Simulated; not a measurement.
# Sc2Cl6, r2SCAN: a self-consistent calculation at fixed positions

Program: an electronic-structure code (development build), plane waves with its own PAW datasets. The cell is strained, with displaced atoms. It was generated, and needn't be a real material.

## Input

Lengths are in Å, energies in eV and positions fractional. Keys for the starting density, mixing and convergence are left out.

```yaml
crystal:
  lattice:
    - [6.374165, 0.005983, 0.00217]
    - [-3.181901, 5.504872, 0.004461]
    - [-0.001436, -3.665951, 5.933604]
  atoms:
    - { symbol: Sc, position: [0.338172, 0.663574, 0.039263] }
    - { symbol: Sc, position: [0.678948, 0.321361, 0.012009] }
    - { symbol: Cl, position: [0.704504, 0.127136, 0.278182] }
    - { symbol: Cl, position: [0.16079, 0.902339, 0.282735] }
    - { symbol: Cl, position: [0.439753, 0.548946, 0.250996] }
    - { symbol: Cl, position: [0.276536, 0.838857, 0.777021] }
    - { symbol: Cl, position: [0.904919, 0.116635, 0.741082] }
    - { symbol: Cl, position: [0.574667, 0.490172, 0.766572] }
kpoints:
  mp_grid: { grid: [4, 4, 3], shift: [0.5, 0.0, 0.0] }
magnetization:
  spin_polarized: false
scf:
  occupations: { method: fermi_dirac }
  lower_state_search: "off"
hamiltonian:
  pseudopotentials: { kind: paw }
  xc: r2scan
basis:
  ecutwfc: 500
```

## Result

- Free energy: -10799.7529 eV per cell, -1349.9691 eV per atom (its zero depends on the PAW datasets)
- Energy extrapolated to zero smearing: -10799.7529 eV per cell
- Valence electrons: 64
- k-points at the start of the run: 24
- Spin: not polarised

Electrons near each atom are the smooth valence density's integral over a sphere (radii in Å: Sc 1.40, Cl 1.28). The spheres may overlap, only waves up to 11 Å⁻¹ are summed, and the values aren't ionic charges.

| Atom | Electrons |
|---|---|
| Sc 1 | 9.80 |
| Sc 2 | 9.19 |
| Cl 3 | 6.26 |
| Cl 4 | 6.22 |
| Cl 5 | 6.35 |
| Cl 6 | 6.22 |
| Cl 7 | 6.17 |
| Cl 8 | 6.21 |

Long-wave Fourier components of the smooth valence density, as the integral over the cell of the density times exp(-iG·r), in electrons:

| h k l | d, Å | Re | Im |
|---|---|---|---|
| 0 0 1 | 5.937 | 16.7 | -2.69 |
| 1 0 0 | 5.276 | -13.4 | -0.96 |
| 1 -1 0 | 5.267 | -9.19 | 2.06 |
| 0 1 -1 | 5.259 | -11.4 | 0.72 |
| 1 0 -1 | 4.689 | -6.11 | -3.96 |
| 0 1 0 | 4.689 | -3.10 | 1.22 |
| 1 -1 1 | 4.686 | -6.71 | 3.59 |
| 1 0 1 | 3.469 | -9.80 | 2.88 |
| 1 -1 -1 | 3.465 | -8.14 | -2.08 |
| 0 1 -2 | 3.459 | -9.65 | -5.83 |
| 2 -1 0 | 3.187 | 2.69 | -0.42 |
| 1 1 -1 | 3.184 | 5.79 | 0.25 |
| 1 -2 1 | 3.179 | -2.17 | -2.76 |
| 0 1 1 | 2.994 | -5.60 | 0.33 |

This state isn't known to be the ground state.
